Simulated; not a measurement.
# Ag6In3La3, PBE: a self-consistent calculation at fixed positions

Program: an electronic-structure code (development build), plane waves with its own PAW datasets. The cell is a slab in vacuum. It was generated, and needn't be a real material.

## Input

Lengths are in Å, energies in eV and positions fractional. Keys for the starting density, mixing and convergence are left out.

```yaml
crystal:
  lattice:
    - [5.138596, 0.0, 0.0]
    - [2.573413, 4.448145, 0.0]
    - [0.0, 0.0, 28.56604783]
  atoms:
    - { symbol: Ag, position: [0.425019, 0.52758, 0.37593798] }
    - { symbol: Ag, position: [0.771398, 0.781859, 0.52154232] }
    - { symbol: Ag, position: [0.101012, 0.107845, 0.6691949] }
    - { symbol: Ag, position: [0.762686, 0.83647, 0.29755604] }
    - { symbol: Ag, position: [0.138952, 0.099201, 0.44880099] }
    - { symbol: Ag, position: [0.526903, 0.471505, 0.59187546] }
    - { symbol: In, position: [0.175403, 0.129162, 0.32473137] }
    - { symbol: In, position: [0.436101, 0.443074, 0.49195662] }
    - { symbol: In, position: [0.749975, 0.808264, 0.63001334] }
    - { symbol: La, position: [0.727432, 0.823678, 0.41495731] }
    - { symbol: La, position: [0.116636, 0.096958, 0.5605066] }
    - { symbol: La, position: [0.460125, 0.418597, 0.70244396] }
kpoints:
  mp_grid: { grid: [4, 4, 1], shift: [0.5, 0.5, 0.0] }
magnetization:
  spin_polarized: false
scf:
  occupations: { method: fermi_dirac, width: 0.0681 }
  lower_state_search: "off"
hamiltonian:
  pseudopotentials: { kind: paw }
  xc: pbe
efield:
  axis: 3
  dipole_correction: true
  amplitude: -0.001
basis:
  ecutwfc: 420
```

## Result

- Free energy: -81087.5277 eV per cell, -6757.2940 eV per atom (its zero depends on the PAW datasets)
- Energy extrapolated to zero smearing: -81087.4584 eV per cell
- Valence electrons: 186
- k-points at the start of the run: 8
- Spin: not polarised

Electrons near each atom are the smooth valence density's integral over a sphere (radii in Å: Ag 1.40, In 1.40, La 1.40). The spheres may overlap, only waves up to 11 Å⁻¹ are summed, and the values aren't ionic charges.

| Atom | Electrons |
|---|---|
| Ag 1 | 18.00 |
| Ag 2 | 18.09 |
| Ag 3 | 18.09 |
| Ag 4 | 17.92 |
| Ag 5 | 18.07 |
| Ag 6 | 18.18 |
| In 7 | 11.32 |
| In 8 | 11.42 |
| In 9 | 11.45 |
| La 10 | 8.22 |
| La 11 | 8.26 |
| La 12 | 8.15 |

Long-wave Fourier components of the smooth valence density, as its integral over the cell times exp(-iG·r), in electrons:

| h k l | d, Å | Re | Im |
|---|---|---|---|
| 0 0 1 | 28.566 | -131 | -1.83 |
| 0 0 2 | 14.283 | 23.7 | -2.71 |
| 0 0 3 | 9.522 | 34.2 | 8.56 |
| 0 0 4 | 7.141 | -15.6 | -5.57 |
| 0 0 5 | 5.713 | -20.6 | -5.17 |
| 0 0 6 | 4.761 | 20.6 | 10.1 |
| 1 1 0 | 4.451 | 2.86 | -10.6 |
| 0 1 0 | 4.448 | 9.09 | 7.21 |
| 1 0 0 | 4.448 | -10.3 | 3.03 |
| 1 1 1 | 4.398 | 2.96 | 23.8 |
| 1 1 -1 | 4.398 | -13.3 | -6.39 |
| 0 1 1 | 4.395 | 12.1 | -11.4 |
| 0 1 -1 | 4.395 | -15.5 | 0.40 |
| 1 0 1 | 4.395 | 11.8 | 0.12 |

This state isn't known to be the ground state.
